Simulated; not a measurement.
# Bi2Mg2K, HSE06: a self-consistent calculation at fixed positions

Program: an electronic-structure code (development build), plane waves with its own PAW datasets. The cell is a known structure type with other elements put in, at an estimated volume. It was generated, and needn't be a real material.

## Input

Lengths are in Å, energies in eV and positions fractional. Keys for the starting density, mixing and convergence are left out.

```yaml
crystal:
  lattice:
    - [2.443089, 4.231551, 0.0]
    - [-2.443089, 4.231551, 0.0]
    - [0.0, 0.0, 8.264276]
  atoms:
    - { symbol: Bi, position: [0.3333, 0.3334, 0.2641] }
    - { symbol: Bi, position: [0.6667, 0.6666, 0.7359] }
    - { symbol: Mg, position: [0.3333, 0.3334, 0.6274] }
    - { symbol: Mg, position: [0.6667, 0.6666, 0.3726] }
    - { symbol: K, position: [0.0, 0.0, 0.0] }
kpoints:
  mp_grid: { grid: [3, 3, 1], shift: [0, 0, 0] }
magnetization:
  spin_polarized: false
scf:
  occupations: { method: fermi_dirac, width: 0.0106 }
hamiltonian:
  pseudopotentials: { kind: paw }
  xc: hse06
basis:
  ecutwfc: 420
```

## Result

The hybrid ran on the mesh above. Its free energy and density were then corrected to a 4×4×2 mesh, by adding the change that a PBE run showed between the two meshes.

- Free energy: -30189.0329 eV per cell, -6037.8066 eV per atom (its zero depends on the PAW datasets)
- Valence electrons: 59
- k-points at the start of the run: 4
- Spin: not polarised

Electrons near each atom are the smooth valence density's integral over a sphere (radii in Å: Bi 1.40, Mg 1.40, K 1.40). The spheres may overlap, only waves up to 11 Å⁻¹ are summed, and the values aren't ionic charges.

| Atom | Electrons |
|---|---|
| Bi 1 | 12.95 |
| Bi 2 | 12.95 |
| Mg 3 | 8.81 |
| Mg 4 | 8.81 |
| K 5 | 7.84 |

Long-wave Fourier components of the smooth valence density, as its integral over the cell times exp(-iG·r), in electrons:

| h k l | d, Å | Re | Im |
|---|---|---|---|
| 0 0 1 | 8.264 | -7.34 | 0.00 |
| 0 1 0 | 4.232 | -12.3 | 0.00 |
| 1 1 0 | 4.232 | -12.3 | 0.00 |
| 1 0 0 | 4.232 | -12.3 | 0.00 |
| 0 0 2 | 4.132 | -14.8 | 0.00 |
| 0 1 1 | 3.767 | 4.88 | 0.00 |
| 0 1 -1 | 3.767 | 19.6 | 0.00 |
| 1 0 1 | 3.767 | 4.89 | 0.00 |
| 1 0 -1 | 3.767 | 19.6 | 0.00 |
| 1 1 1 | 3.767 | 19.6 | 0.00 |
| 1 1 -1 | 3.767 | 4.89 | 0.00 |
| 0 1 2 | 2.956 | 3.08 | 0.00 |
| 0 1 -2 | 2.956 | 22.6 | 0.00 |
| 1 0 2 | 2.956 | 3.05 | 0.00 |

This state isn't known to be the ground state.
